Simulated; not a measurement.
# PtSm2Si4Al6, PBE: a self-consistent calculation at fixed positions

Program: an electronic-structure code (development build), plane waves with its own PAW datasets. The cell is a known structure type with other elements put in, then strained and with its atoms displaced. It was generated, and needn't be a real material.

## Input

Lengths are in Å, energies in eV and positions fractional. Keys for the starting density, mixing and convergence are left out.

```yaml
crystal:
  lattice:
    - [4.138895, 0.026036, 0.039515]
    - [-2.0469, 3.52878, 0.05091]
    - [-1.900267, 1.501423, 17.798041]
  atoms:
    - { symbol: Pt, position: [0.999607, 0.989715, 0.003419] }
    - { symbol: Sm, position: [0.434686, 0.554264, 0.299839] }
    - { symbol: Sm, position: [0.569351, 0.442357, 0.710427] }
    - { symbol: Si, position: [0.100914, 0.815739, 0.409845] }
    - { symbol: Si, position: [0.837667, 0.123733, 0.590973] }
    - { symbol: Al, position: [0.700018, 0.327766, 0.04342] }
    - { symbol: Al, position: [0.32919, 0.690564, 0.953856] }
    - { symbol: Al, position: [0.865067, 0.20144, 0.437848] }
    - { symbol: Al, position: [0.165531, 0.853661, 0.550906] }
    - { symbol: Si, position: [0.744045, 0.269785, 0.204581] }
    - { symbol: Si, position: [0.26842, 0.731851, 0.795976] }
    - { symbol: Al, position: [0.04214, 0.925954, 0.154654] }
    - { symbol: Al, position: [0.950935, 0.059943, 0.849906] }
kpoints:
  mp_grid: { grid: [5, 5, 1], shift: [0.0, 0.5, 0.0] }
magnetization:
  spin_polarized: false
scf:
  occupations: { method: cold, width: 0.1375 }
  lower_state_search: "off"
hamiltonian:
  pseudopotentials: { kind: paw }
  xc: pbe
basis:
  ecutwfc: 420
```

## Result

- Free energy: -34776.0063 eV per cell, -2675.0774 eV per atom (its zero depends on the PAW datasets)
- Energy extrapolated to zero smearing: -34775.9689 eV per cell
- Valence electrons: 84
- k-points at the start of the run: 13
- Spin: not polarised

Electrons near each atom are the smooth valence density's integral over a sphere (radii in Å: Pt 1.40, Sm 1.40, Si 1.40, Al 1.40). The spheres may overlap, only waves up to 11 Å⁻¹ are summed, and the values aren't ionic charges.

| Atom | Electrons |
|---|---|
| Pt 1 | 17.35 |
| Sm 2 | 13.74 |
| Sm 3 | 13.75 |
| Si 4 | 3.63 |
| Si 5 | 3.43 |
| Al 6 | 2.37 |
| Al 7 | 2.27 |
| Al 8 | 2.32 |
| Al 9 | 2.21 |
| Si 10 | 3.47 |
| Si 11 | 3.52 |
| Al 12 | 2.12 |
| Al 13 | 2.10 |

Long-wave Fourier components of the smooth valence density, as its integral over the cell times exp(-iG·r), in electrons:

| h k l | d, Å | Re | Im |
|---|---|---|---|
| 0 0 1 | 17.782 | 8.16 | -0.28 |
| 0 0 2 | 8.891 | -4.49 | 1.26 |
| 0 0 3 | 5.927 | 28.7 | -2.89 |
| 0 0 4 | 4.445 | 22.6 | -2.32 |
| 1 0 0 | 3.592 | -1.71 | 0.75 |
| 0 0 5 | 3.556 | 0.22 | 1.90 |
| 1 -1 -1 | 3.547 | -1.75 | -0.62 |
| 1 0 -1 | 3.543 | 20.3 | 0.93 |
| 0 1 1 | 3.527 | 19.9 | 0.55 |
| 0 1 0 | 3.523 | -3.26 | 1.00 |
| 1 -1 0 | 3.521 | 22.0 | -1.05 |
| 1 0 1 | 3.499 | 9.35 | -0.79 |
| 1 -1 -2 | 3.437 | 8.17 | -0.52 |
| 0 1 2 | 3.399 | 21.3 | -0.72 |

This state isn't known to be the ground state.
